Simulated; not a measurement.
# Pb3Y, a composed functional: a self-consistent calculation at fixed positions

Program: an electronic-structure code (development build), plane waves with its own PAW datasets. The cell is strained, with displaced atoms. It was generated, and needn't be a real material.

## Input

Lengths are in Å, energies in eV and positions fractional. Keys for the starting density, mixing and convergence are left out.

```yaml
crystal:
  lattice:
    - [4.805512, -0.014089, 0.001231]
    - [-0.014089, 4.812233, -0.007024]
    - [0.001231, -0.007024, 4.790239]
  atoms:
    - { symbol: Pb, position: [0.992719, 0.48498, 0.477074] }
    - { symbol: Pb, position: [0.492205, 0.016714, 0.51644] }
    - { symbol: Pb, position: [0.48363, 0.507316, 0.999577] }
    - { symbol: "Y", position: [0.016238, 0.005876, 0.976562] }
kpoints:
  mp_grid: { grid: [4, 4, 4], shift: [0.0, 0.0, 0.5] }
magnetization:
  spin_polarized: false
scf:
  occupations: { method: fermi_dirac }
  lower_state_search: "off"
hamiltonian:
  pseudopotentials: { kind: paw }
  xc: { exchange: { b88: 0.38, rpw86: 0.62 }, correlation: pbe }
basis:
  ecutwfc: 420
```

## Result

- Free energy: -39803.8528 eV per cell, -9950.9632 eV per atom (its zero depends on the PAW datasets)
- Energy extrapolated to zero smearing: -39803.8127 eV per cell
- Valence electrons: 53
- k-points at the start of the run: 32
- Spin: not polarised

Electrons near each atom are the smooth valence density's integral over a sphere (radii in Å: Pb 1.40, Y 1.40). The spheres may overlap, only waves up to 11 Å⁻¹ are summed, and the values aren't ionic charges.

| Atom | Electrons |
|---|---|
| Pb 1 | 12.10 |
| Pb 2 | 12.10 |
| Pb 3 | 12.10 |
| Y 4 | 8.84 |

Long-wave Fourier components of the smooth valence density, as its integral over the cell times exp(-iG·r), in electrons:

| h k l | d, Å | Re | Im |
|---|---|---|---|
| 0 1 0 | 4.812 | -2.85 | -1.92 |
| 1 0 0 | 4.805 | -2.83 | -1.94 |
| 0 0 1 | 4.790 | -2.77 | 0.75 |
| 1 -1 0 | 3.410 | -2.56 | -0.03 |
| 0 1 -1 | 3.400 | -2.68 | -1.10 |
| 1 0 1 | 3.393 | -2.39 | -2.68 |
| 1 0 -1 | 3.392 | -2.78 | -0.23 |
| 1 1 0 | 3.390 | -2.54 | -1.07 |
| 0 1 1 | 3.390 | -2.65 | 4.73 |
| 1 -1 1 | 2.781 | 25.2 | 2.43 |
| 1 -1 -1 | 2.775 | 24.8 | 0.42 |
| 1 1 -1 | 2.770 | 25.0 | -0.69 |
| 1 1 1 | 2.765 | 24.8 | 1.26 |
| 0 2 0 | 2.406 | 20.7 | -0.94 |

This state isn't known to be the ground state.
